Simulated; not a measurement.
# O, PBE: a self-consistent calculation at fixed positions

Program: an electronic-structure code (development build), plane waves with its own PAW datasets. The system is an isolated atom, molecule or cluster in a periodic box.

## Input

Lengths are in Å, energies in eV and positions fractional. Keys for the starting density, mixing and convergence are left out.

```yaml
crystal:
  lattice:
    - [5.549134, 0.0, 0.0]
    - [0.0, 9.395779, 0.0]
    - [0.0, 0.0, 6.074027]
  atoms:
    - { symbol: O, position: [0.682695, 0.787138, 0.47334] }
kpoints:
  mp_grid: { grid: [1, 1, 1], shift: [0.0, 0.0, 0.0] }
magnetization:
  spin_polarized: false
scf:
  occupations: { method: fermi_dirac }
  lower_state_search: "off"
hamiltonian:
  pseudopotentials: { kind: paw }
  xc: pbe
basis:
  ecutwfc: 420
```

## Result

- Free energy: -560.3272 eV per cell, -560.3272 eV per atom (its zero depends on the PAW datasets)
- Energy extrapolated to zero smearing: -560.1362 eV per cell
- Valence electrons: 6
- k-points at the start of the run: 1
- Spin: not polarised

Electrons near each atom are the smooth valence density's integral over a sphere (radii in Å: O 0.95). The spheres may overlap, only waves up to 11 Å⁻¹ are summed, and the values aren't ionic charges.

| Atom | Electrons |
|---|---|
| O 1 | 5.00 |

Long-wave Fourier components of the smooth valence density, as its integral over the cell times exp(-iG·r), in electrons:

| h k l | d, Å | Re | Im |
|---|---|---|---|
| 0 1 0 | 9.396 | 1.33 | 5.61 |
| 0 0 1 | 6.074 | -5.38 | -0.91 |
| 1 0 0 | 5.549 | -2.20 | 4.89 |
| 0 1 1 | 5.101 | -0.34 | -5.24 |
| 0 1 -1 | 5.101 | -2.05 | -4.84 |
| 1 1 0 | 4.778 | -5.07 | -0.97 |
| 1 -1 0 | 4.778 | 4.09 | 3.15 |
| 0 2 0 | 4.698 | -4.58 | 2.31 |
| 1 0 1 | 4.097 | 2.73 | -4.07 |
| 1 0 -1 | 4.097 | 1.24 | -4.74 |
| 1 1 1 | 3.755 | 4.43 | 1.65 |
| 1 1 -1 | 3.755 | 4.73 | 0.10 |
| 1 -1 1 | 3.755 | -3.21 | -3.47 |
| 1 -1 -1 | 3.755 | -4.17 | -2.22 |

This state isn't known to be the ground state.
